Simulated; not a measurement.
# O6EuTa2, r2SCAN: a self-consistent calculation at fixed positions

Program: an electronic-structure code (development build), plane waves with its own PAW datasets. The cell matches entry 4031495 of the Crystallography Open Database, at 0.970 times its volume per atom.

## Input

Lengths are in Å, energies in eV and positions fractional. Keys for the starting density, mixing and convergence are left out.

```yaml
crystal:
  lattice:
    - [3.83731688, 0.0, 0.0]
    - [0.0, 3.83731688, 0.0]
    - [0.0, 0.0, 7.71600486]
  atoms:
    - { symbol: O, position: [0.0, 0.5, 0.221] }
    - { symbol: O, position: [0.0, 0.5, 0.779] }
    - { symbol: O, position: [0.5, 0.5, 0.5] }
    - { symbol: O, position: [0.5, 0.5, 0.0] }
    - { symbol: Eu, position: [0.0, 0.0, 0.0] }
    - { symbol: O, position: [0.5, 0.0, 0.224] }
    - { symbol: O, position: [0.5, 0.0, 0.776] }
    - { symbol: Ta, position: [0.5, 0.5, 0.2595] }
    - { symbol: Ta, position: [0.5, 0.5, 0.7405] }
kpoints:
  mp_grid: { grid: [5, 5, 3], shift: [0.5, 0.5, 0.5] }
magnetization:
  spin_polarized: false
scf:
  occupations: { method: fermi_dirac, width: 0.0252 }
  lower_state_search: standard
hamiltonian:
  pseudopotentials: { kind: paw }
  xc: r2scan
basis:
  ecutwfc: 500
```

## Result

- Free energy: -32086.2666 eV per cell, -3565.1407 eV per atom (its zero depends on the PAW datasets)
- Energy extrapolated to zero smearing: -32086.2522 eV per cell
- Valence electrons: 79
- k-points at the start of the run: 38 (the crystal's symmetry wasn't imposed)
- Spin: not polarised

Electrons near each atom are the smooth valence density's integral over a sphere (radii in Å: O 0.95, Eu 1.40, Ta 1.40). The spheres may overlap, only waves up to 11 Å⁻¹ are summed, and the values aren't ionic charges.

| Atom | Electrons |
|---|---|
| O 1 | 5.90 |
| O 2 | 5.90 |
| O 3 | 5.93 |
| O 4 | 5.89 |
| Eu 5 | 14.75 |
| O 6 | 5.90 |
| O 7 | 5.90 |
| Ta 8 | 12.35 |
| Ta 9 | 12.35 |

Long-wave Fourier components of the smooth valence density, as the integral over the cell of the density times exp(-iG·r), in electrons:

| h k l | d, Å | Re | Im |
|---|---|---|---|
| 0 0 1 | 7.716 | 17.9 | 0.00 |
| 0 0 2 | 3.858 | -13.5 | 0.00 |
| 0 1 0 | 3.837 | -14.8 | 0.00 |
| 1 0 0 | 3.837 | -14.8 | 0.00 |
| 0 1 1 | 3.436 | 11.4 | 0.00 |
| 0 1 -1 | 3.436 | 11.4 | 0.00 |
| 1 0 1 | 3.436 | 11.8 | 0.00 |
| 1 0 -1 | 3.436 | 11.8 | 0.00 |
| 0 1 2 | 2.721 | 11.6 | 0.00 |
| 0 1 -2 | 2.721 | 11.6 | 0.00 |
| 1 0 2 | 2.721 | 11.8 | 0.00 |
| 1 0 -2 | 2.721 | 11.8 | 0.00 |
| 1 1 0 | 2.713 | 11.7 | 0.00 |
| 1 -1 0 | 2.713 | 11.7 | 0.00 |

This state isn't known to be the ground state. Spin polarisation was switched off, and a magnetic state may lie much lower.
